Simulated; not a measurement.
# PdCr3N, PBEsol: a self-consistent calculation at fixed positions

Program: an electronic-structure code (development build), plane waves with its own PAW datasets. The cell is a known structure type with other elements put in, then strained and with its atoms displaced. It was generated, and needn't be a real material.

## Input

Lengths are in Å, energies in eV and positions fractional. Keys for the starting density, mixing and convergence are left out.

```yaml
crystal:
  lattice:
    - [3.860212, -0.010316, -0.022708]
    - [-0.010316, 3.88393, -0.011162]
    - [-0.022708, -0.011162, 3.844904]
  atoms:
    - { symbol: Pd, position: [0.017711, 0.972732, 0.996851] }
    - { symbol: Cr, position: [0.992311, 0.509011, 0.505111] }
    - { symbol: Cr, position: [0.485081, 0.981748, 0.488688] }
    - { symbol: Cr, position: [0.492687, 0.497374, 0.997275] }
    - { symbol: "N", position: [0.539534, 0.496642, 0.52378] }
kpoints:
  mp_grid: { grid: [5, 5, 5], shift: [0.0, 0.5, 0.5] }
magnetization:
  spin_polarized: false
scf:
  occupations: { method: fermi_dirac, width: 0.0982 }
  lower_state_search: "off"
hamiltonian:
  pseudopotentials: { kind: paw }
  xc: pbesol
basis:
  ecutwfc: 420
```

## Result

- Free energy: -17333.5791 eV per cell, -3466.7158 eV per atom (its zero depends on the PAW datasets)
- Energy extrapolated to zero smearing: -17333.4698 eV per cell
- Valence electrons: 65
- k-points at the start of the run: 63
- Spin: not polarised

Electrons near each atom are the smooth valence density's integral over a sphere (radii in Å: Pd 1.40, Cr 1.40, N 1.02). The spheres may overlap, only waves up to 11 Å⁻¹ are summed, and the values aren't ionic charges.

| Atom | Electrons |
|---|---|
| Pd 1 | 17.49 |
| Cr 2 | 14.19 |
| Cr 3 | 13.96 |
| Cr 4 | 14.07 |
| N 5 | 5.33 |

Long-wave Fourier components of the smooth valence density, as its integral over the cell times exp(-iG·r), in electrons:

| h k l | d, Å | Re | Im |
|---|---|---|---|
| 0 1 0 | 3.884 | -1.22 | 3.97 |
| 1 0 0 | 3.860 | -0.88 | -1.56 |
| 0 0 1 | 3.845 | -0.89 | 0.61 |
| 1 -1 0 | 2.745 | 4.51 | -4.33 |
| 0 1 -1 | 2.740 | 4.83 | 1.55 |
| 1 0 -1 | 2.740 | 4.91 | -2.49 |
| 1 1 0 | 2.731 | 5.06 | -1.29 |
| 0 1 1 | 2.724 | 4.87 | -1.09 |
| 1 0 1 | 2.708 | 4.54 | -1.46 |
| 1 1 -1 | 2.239 | 28.1 | 2.07 |
| 1 -1 -1 | 2.239 | 27.7 | -1.82 |
| 1 -1 1 | 2.230 | 27.9 | 0.07 |
| 1 1 1 | 2.213 | 27.7 | 3.91 |
| 0 2 0 | 1.942 | 27.4 | 3.39 |

This state isn't known to be the ground state.
